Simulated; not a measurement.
# PrCo2Si2, PBE: a self-consistent calculation at fixed positions

Program: an electronic-structure code (development build), plane waves with its own PAW datasets. The cell is a known structure type with other elements put in, at an estimated volume. It was generated, and needn't be a real material.

## Input

Lengths are in Å, energies in eV and positions fractional. Keys for the starting density, mixing and convergence are left out.

```yaml
crystal:
  lattice:
    - [0.0, 3.921139, 0.0]
    - [3.921139, 0.0, 0.0]
    - [1.96057, 1.96057, -5.421601]
  atoms:
    - { symbol: Pr, position: [0.0, 0.0, 0.0] }
    - { symbol: Co, position: [0.75, 0.25, 0.5] }
    - { symbol: Co, position: [0.25, 0.75, 0.5] }
    - { symbol: Si, position: [0.375, 0.375, 0.25] }
    - { symbol: Si, position: [0.625, 0.625, 0.75] }
kpoints:
  mp_grid: { grid: [5, 5, 4], shift: [0.5, 0.5, 0.5] }
magnetization:
  spin_polarized: false
scf:
  occupations: { method: fermi_dirac }
  lower_state_search: "off"
hamiltonian:
  pseudopotentials: { kind: paw }
  xc: pbe
basis:
  ecutwfc: 420
```

## Result

- Free energy: -18461.3694 eV per cell, -3692.2739 eV per atom (its zero depends on the PAW datasets)
- Energy extrapolated to zero smearing: -18461.1326 eV per cell
- Valence electrons: 55
- k-points at the start of the run: 30
- Spin: not polarised

Electrons near each atom are the smooth valence density's integral over a sphere (radii in Å: Pr 1.40, Co 1.39, Si 1.40). The spheres may overlap, only waves up to 11 Å⁻¹ are summed, and the values aren't ionic charges.

| Atom | Electrons |
|---|---|
| Pr 1 | 10.39 |
| Co 2 | 16.81 |
| Co 3 | 16.81 |
| Si 4 | 3.55 |
| Si 5 | 3.55 |

Long-wave Fourier components of the smooth valence density, as its integral over the cell times exp(-iG·r), in electrons:

| h k l | d, Å | Re | Im |
|---|---|---|---|
| 0 0 1 | 5.422 | -21.1 | 0.00 |
| 0 1 1 | 3.687 | 4.77 | 0.00 |
| 1 0 1 | 3.687 | 4.77 | 0.00 |
| 0 1 0 | 3.687 | 4.77 | 0.00 |
| 1 0 0 | 3.687 | 4.77 | 0.00 |
| 1 1 1 | 2.773 | -17.6 | 0.00 |
| 1 -1 0 | 2.773 | -17.6 | 0.00 |
| 0 0 2 | 2.711 | 26.9 | 0.00 |
| 0 1 2 | 2.658 | 5.58 | 0.00 |
| 0 1 -1 | 2.658 | 5.58 | 0.00 |
| 1 0 2 | 2.658 | 5.58 | 0.00 |
| 1 0 -1 | 2.658 | 5.58 | 0.00 |
| 1 1 0 | 2.469 | 26.3 | 0.00 |
| 1 1 2 | 2.469 | 26.3 | 0.00 |

This state isn't known to be the ground state.
